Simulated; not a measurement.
# Se8Cm4, a composed functional: a self-consistent calculation at fixed positions

Program: an electronic-structure code (development build), plane waves with its own PAW datasets. The cell is strained, with displaced atoms. It was generated, and needn't be a real material.

## Input

Lengths are in Å, energies in eV and positions fractional. Keys for the starting density, mixing and convergence are left out.

```yaml
crystal:
  lattice:
    - [8.012137, -0.182313, 0.281063]
    - [-0.091156, 4.250985, -0.083368]
    - [4.293204, -0.261496, 8.050921]
  atoms:
    - { symbol: Se, position: [0.989255, 0.048324, 0.988723] }
    - { symbol: Se, position: [0.520611, 0.992254, 0.989649] }
    - { symbol: Se, position: [0.253247, 0.47815, 0.016324] }
    - { symbol: Se, position: [0.782816, 0.486074, 0.98375] }
    - { symbol: Se, position: [0.445351, 0.021543, 0.622703] }
    - { symbol: Se, position: [0.925251, 0.952174, 0.628779] }
    - { symbol: Se, position: [0.294011, 0.511121, 0.400252] }
    - { symbol: Se, position: [0.828588, 0.503063, 0.377345] }
    - { symbol: Cm, position: [0.144678, 0.037969, 0.264497] }
    - { symbol: Cm, position: [0.600442, 0.007167, 0.312504] }
    - { symbol: Cm, position: [0.1239, 0.492753, 0.734832] }
    - { symbol: Cm, position: [0.645221, 0.520443, 0.716083] }
kpoints:
  mp_grid: { grid: [3, 4, 3], shift: [0.0, 0.0, 0.0] }
magnetization:
  spin_polarized: false
scf:
  occupations: { method: fermi_dirac }
  lower_state_search: standard
hamiltonian:
  pseudopotentials: { kind: paw }
  xc: { exchange: r2scan, correlation: pbe }
basis:
  ecutwfc: 500
```

## Result

- Free energy: -108605.9230 eV per cell, -9050.4936 eV per atom (its zero depends on the PAW datasets)
- Energy extrapolated to zero smearing: -108605.6882 eV per cell
- Valence electrons: 200
- k-points at the start of the run: 19
- Spin: not polarised

Electrons near each atom are the smooth valence density's integral over a sphere (radii in Å: Se 1.40, Cm 1.40). The spheres may overlap, only waves up to 11 Å⁻¹ are summed, and the values aren't ionic charges.

| Atom | Electrons |
|---|---|
| Se 1 | 15.06 |
| Se 2 | 15.06 |
| Se 3 | 15.05 |
| Se 4 | 15.11 |
| Se 5 | 15.35 |
| Se 6 | 15.25 |
| Se 7 | 15.28 |
| Se 8 | 15.23 |
| Cm 9 | 15.46 |
| Cm 10 | 15.52 |
| Cm 11 | 15.61 |
| Cm 12 | 15.53 |

Long-wave Fourier components of the smooth valence density, as its integral over the cell times exp(-iG·r), in electrons:

| h k l | d, Å | Re | Im |
|---|---|---|---|
| 0 0 1 | 7.891 | 3.05 | 4.96 |
| 1 0 1 | 7.340 | -1.97 | 1.27 |
| 1 0 0 | 6.936 | 3.58 | 1.33 |
| 1 0 2 | 4.543 | -6.59 | 2.31 |
| 1 0 -1 | 4.259 | 13.1 | -1.25 |
| 0 1 0 | 4.245 | -1.41 | -5.41 |
| 2 0 1 | 3.996 | 0.76 | 9.39 |
| 0 0 2 | 3.946 | 10.3 | 6.25 |
| 0 1 -1 | 3.801 | 4.54 | 2.63 |
| 1 -1 1 | 3.768 | 3.30 | 10.0 |
| 0 1 1 | 3.679 | -5.16 | -17.7 |
| 2 0 2 | 3.670 | 3.64 | 19.1 |
| 1 -1 0 | 3.653 | -4.42 | 3.98 |
| 1 1 0 | 3.590 | -15.1 | -0.38 |

This state isn't known to be the ground state.
